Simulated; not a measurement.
# FMgSr2, PBE: a self-consistent calculation at fixed positions

Program: an electronic-structure code (development build), plane waves with its own PAW datasets. The cell is a known structure type with other elements put in, then strained and with its atoms displaced. It was generated, and needn't be a real material.

## Input

Lengths are in Å, energies in eV and positions fractional. Keys for the starting density, mixing and convergence are left out.

```yaml
crystal:
  lattice:
    - [2.023661, 3.321781, 0.086761]
    - [-1.893057, 3.246377, -0.008591]
    - [0.127276, -2.108539, 6.906128]
  atoms:
    - { symbol: F, position: [0.564428, 0.431136, 0.496252] }
    - { symbol: Mg, position: [0.995318, 0.925637, 0.010066] }
    - { symbol: Sr, position: [0.2191, 0.217341, 0.635229] }
    - { symbol: Sr, position: [0.723213, 0.840106, 0.316451] }
kpoints:
  mp_grid: { grid: [5, 6, 3], shift: [0.0, 0.0, 0.5] }
magnetization:
  spin_polarized: false
scf:
  occupations: { method: fermi_dirac }
  lower_state_search: "off"
hamiltonian:
  pseudopotentials: { kind: paw }
  xc: pbe
basis:
  ecutwfc: 420
```

## Result

- Free energy: -9820.2323 eV per cell, -2455.0581 eV per atom (its zero depends on the PAW datasets)
- Energy extrapolated to zero smearing: -9820.1734 eV per cell
- Valence electrons: 37
- k-points at the start of the run: 46
- Spin: not polarised

Electrons near each atom are the smooth valence density's integral over a sphere (radii in Å: F 0.96, Mg 1.40, Sr 1.40). The spheres may overlap, only waves up to 11 Å⁻¹ are summed, and the values aren't ionic charges.

| Atom | Electrons |
|---|---|
| F 1 | 6.80 |
| Mg 2 | 8.96 |
| Sr 3 | 8.25 |
| Sr 4 | 8.37 |

Long-wave Fourier components of the smooth valence density, as its integral over the cell times exp(-iG·r), in electrons:

| h k l | d, Å | Re | Im |
|---|---|---|---|
| 0 0 1 | 6.925 | -6.31 | -2.12 |
| 0 0 2 | 3.462 | 8.83 | -2.01 |
| 1 0 0 | 3.402 | 2.41 | 2.48 |
| 0 1 0 | 3.249 | 5.31 | 0.24 |
| 1 1 -1 | 3.230 | 2.37 | 3.63 |
| 1 0 -1 | 3.196 | 4.01 | -1.91 |
| 0 1 -1 | 3.176 | 2.23 | 9.11 |
| 1 1 0 | 3.149 | 2.94 | 3.57 |
| 1 0 1 | 2.928 | 18.9 | 0.14 |
| 0 1 1 | 2.751 | 15.5 | 4.78 |
| 1 1 -2 | 2.747 | 16.4 | 2.08 |
| 0 1 -2 | 2.624 | 5.45 | -0.76 |
| 1 1 1 | 2.603 | 7.14 | 3.44 |
| 1 0 -2 | 2.572 | 8.67 | 2.46 |

This state isn't known to be the ground state.
